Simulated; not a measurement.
# Cu2O4Cr2, r2SCAN +U: a self-consistent calculation at fixed positions

Program: an electronic-structure code (development build), plane waves with its own PAW datasets. The cell matches entry 8104065 of the Crystallography Open Database, at 1.047 times its volume per atom.

## Input

Lengths are in Å, energies in eV and positions fractional. Keys for the starting density, mixing and convergence are left out.

```yaml
crystal:
  lattice:
    - [3.02003422, 0.0, 0.0]
    - [-1.51001711, 2.61542681, 0.0]
    - [0.0, 0.0, 11.57645934]
  atoms:
    - { symbol: Cu, position: [0.3333, 0.6667, 0.25] }
    - { symbol: Cu, position: [0.6666, 0.3333, 0.75] }
    - { symbol: O, position: [0.3333, 0.6667, 0.0881] }
    - { symbol: O, position: [0.6666, 0.3333, 0.5881] }
    - { symbol: O, position: [0.3333, 0.6667, 0.4119] }
    - { symbol: O, position: [0.6667, 0.3334, 0.9119] }
    - { symbol: Cr, position: [0.0, 0.0, 0.0] }
    - { symbol: Cr, position: [0.0, 0.0, 0.5] }
kpoints:
  mp_grid: { grid: [7, 7, 2], shift: [0.0, 0.0, 0.0] }
magnetization:
  spin_polarized: true
scf:
  occupations: { method: cold, width: 0.0494 }
hamiltonian:
  pseudopotentials: { kind: paw }
  xc: r2scan
  hubbard:
    projectors: all-electron-ortho-atomic
    sites:
      - { species: Cr, l: d, u_eff: 2.17 }
      - { species: Cu, l: d, u_eff: 3.51 }
basis:
  ecutwfc: 500
```

## Result

- Free energy: -22302.5393 eV per cell, -2787.8174 eV per atom (its zero depends on the PAW datasets)
- Energy extrapolated to zero smearing: -22302.5393 eV per cell
- Valence electrons: 90
- k-points at the start of the run: 50
- Spin: collinear
- Total spin moment of the cell: about 0.0 μB

Electrons near each atom are the smooth valence density's integral over a sphere (radii in Å: Cu 1.40, O 0.95, Cr 1.40). The spheres may overlap, only waves up to 11 Å⁻¹ are summed, and the values aren't ionic charges. The spin moments are the program's own, from other spheres that don't overlap.

| Atom | Electrons | Spin moment, μB |
|---|---|---|
| Cu 1 | 18.80 | 0.00 |
| Cu 2 | 18.80 | 0.00 |
| O 3 | 5.78 | 0.02 |
| O 4 | 5.78 | -0.02 |
| O 5 | 5.78 | -0.02 |
| O 6 | 5.78 | 0.02 |
| Cr 7 | 13.80 | -2.53 |
| Cr 8 | 13.80 | 2.53 |

Long-wave Fourier components of the smooth valence density, as its integral over the cell times exp(-iG·r), in electrons:

| h k l | d, Å | Re | Im |
|---|---|---|---|
| 0 0 2 | 5.788 | -0.58 | 0.00 |
| 0 0 4 | 2.894 | 36.3 | 0.00 |
| 0 1 0 | 2.615 | -4.91 | 0.00 |
| 1 0 0 | 2.615 | -4.92 | -0.01 |
| 1 -1 0 | 2.615 | -4.92 | -0.01 |
| 0 1 1 | 2.551 | 30.5 | 0.00 |
| 0 1 -1 | 2.551 | -30.5 | 0.00 |
| 1 0 1 | 2.551 | -30.5 | -0.01 |
| 1 0 -1 | 2.551 | 30.5 | 0.01 |
| 1 -1 1 | 2.551 | 30.5 | 0.01 |
| 1 -1 -1 | 2.551 | -30.5 | -0.01 |
| 0 1 2 | 2.383 | 25.2 | 0.00 |
| 0 1 -2 | 2.383 | 25.2 | 0.00 |
| 1 0 2 | 2.383 | 25.2 | 0.01 |

This state isn't known to be the ground state.
